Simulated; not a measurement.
# Zr4Pd2, PBE +U: a self-consistent calculation at fixed positions

Program: an electronic-structure code (development build), plane waves with its own PAW datasets. The cell is strained, with displaced atoms. It was generated, and needn't be a real material.

## Input

Lengths are in Å, energies in eV and positions fractional. Keys for the starting density, mixing and convergence are left out.

```yaml
crystal:
  lattice:
    - [0.075995, 6.532449, -0.106709]
    - [3.304349, 0.037998, -0.043921]
    - [1.743466, 1.739931, -5.707444]
  atoms:
    - { symbol: Zr, position: [0.14469, 0.285799, 0.351301] }
    - { symbol: Zr, position: [0.68397, 0.292179, 0.298325] }
    - { symbol: Zr, position: [0.320957, 0.680807, 0.683844] }
    - { symbol: Zr, position: [0.822628, 0.570105, 0.705806] }
    - { symbol: Pd, position: [0.961592, 0.979728, 0.031462], spin: 1, spin_axis: [0.04164, 0.97863, -0.20135] }
    - { symbol: Pd, position: [0.498059, 0.918458, 0.990498], spin: 1, spin_axis: [-0.58083, -0.8107, 0.07354] }
kpoints:
  mp_grid: { grid: [3, 6, 3], shift: [0.0, 0.5, 0.5] }
magnetization:
  noncollinear: true
  spin_orbit: false
scf:
  occupations: { method: fermi_dirac }
hamiltonian:
  pseudopotentials: { kind: paw }
  xc: pbe
  hubbard:
    projectors: all-electron-ortho-atomic
    sites: [{ species: Pd, l: d, u_eff: 2.17 }]
basis:
  ecutwfc: 420
```

## Result

- Free energy: -30681.7466 eV per cell, -5113.6244 eV per atom (its zero depends on the PAW datasets)
- Energy extrapolated to zero smearing: -30681.6693 eV per cell
- Valence electrons: 84
- k-points at the start of the run: 54
- Spin: spinor wavefunctions, with every site's spin moment under 0.01 μB

Electrons near each atom are the smooth valence density's integral over a sphere (radii in Å: Zr 1.40, Pd 1.40). The spheres may overlap, only waves up to 11 Å⁻¹ are summed, and the values aren't ionic charges.

| Atom | Electrons |
|---|---|
| Zr 1 | 10.06 |
| Zr 2 | 10.11 |
| Zr 3 | 10.00 |
| Zr 4 | 10.09 |
| Pd 5 | 17.53 |
| Pd 6 | 17.39 |

Eigenvalues of the Hubbard occupation matrices (spin and orbital together):

- Pd 5 4d: 0.92 0.92 0.92 0.92 0.93 0.93 0.94 0.94 0.94 0.94
- Pd 6 4d: 0.93 0.93 0.93 0.93 0.94 0.94 0.94 0.94 0.94 0.94

Long-wave Fourier components of the smooth valence density, as the integral over the cell of the density times exp(-iG·r), in electrons:

| h k l | d, Å | Re | Im |
|---|---|---|---|
| 1 0 0 | 6.221 | 1.74 | 4.88 |
| 0 0 1 | 5.655 | 16.1 | -1.02 |
| 1 0 1 | 5.014 | 0.06 | 1.69 |
| 1 0 -1 | 3.665 | -4.15 | 9.19 |
| 0 1 1 | 3.192 | 7.93 | 3.00 |
| 2 0 1 | 3.163 | 10.2 | 4.11 |
| 0 1 0 | 3.149 | 11.4 | 3.71 |
| 2 0 0 | 3.111 | 9.44 | 5.06 |
| 1 1 1 | 2.963 | 4.44 | -2.53 |
| 1 0 2 | 2.933 | 0.56 | -4.67 |
| 1 -1 0 | 2.894 | -3.17 | 6.29 |
| 0 0 2 | 2.828 | 7.03 | -1.57 |
| 1 1 0 | 2.732 | 2.28 | -6.28 |
| 1 -1 -1 | 2.732 | 0.29 | 9.34 |

This state isn't known to be the ground state.
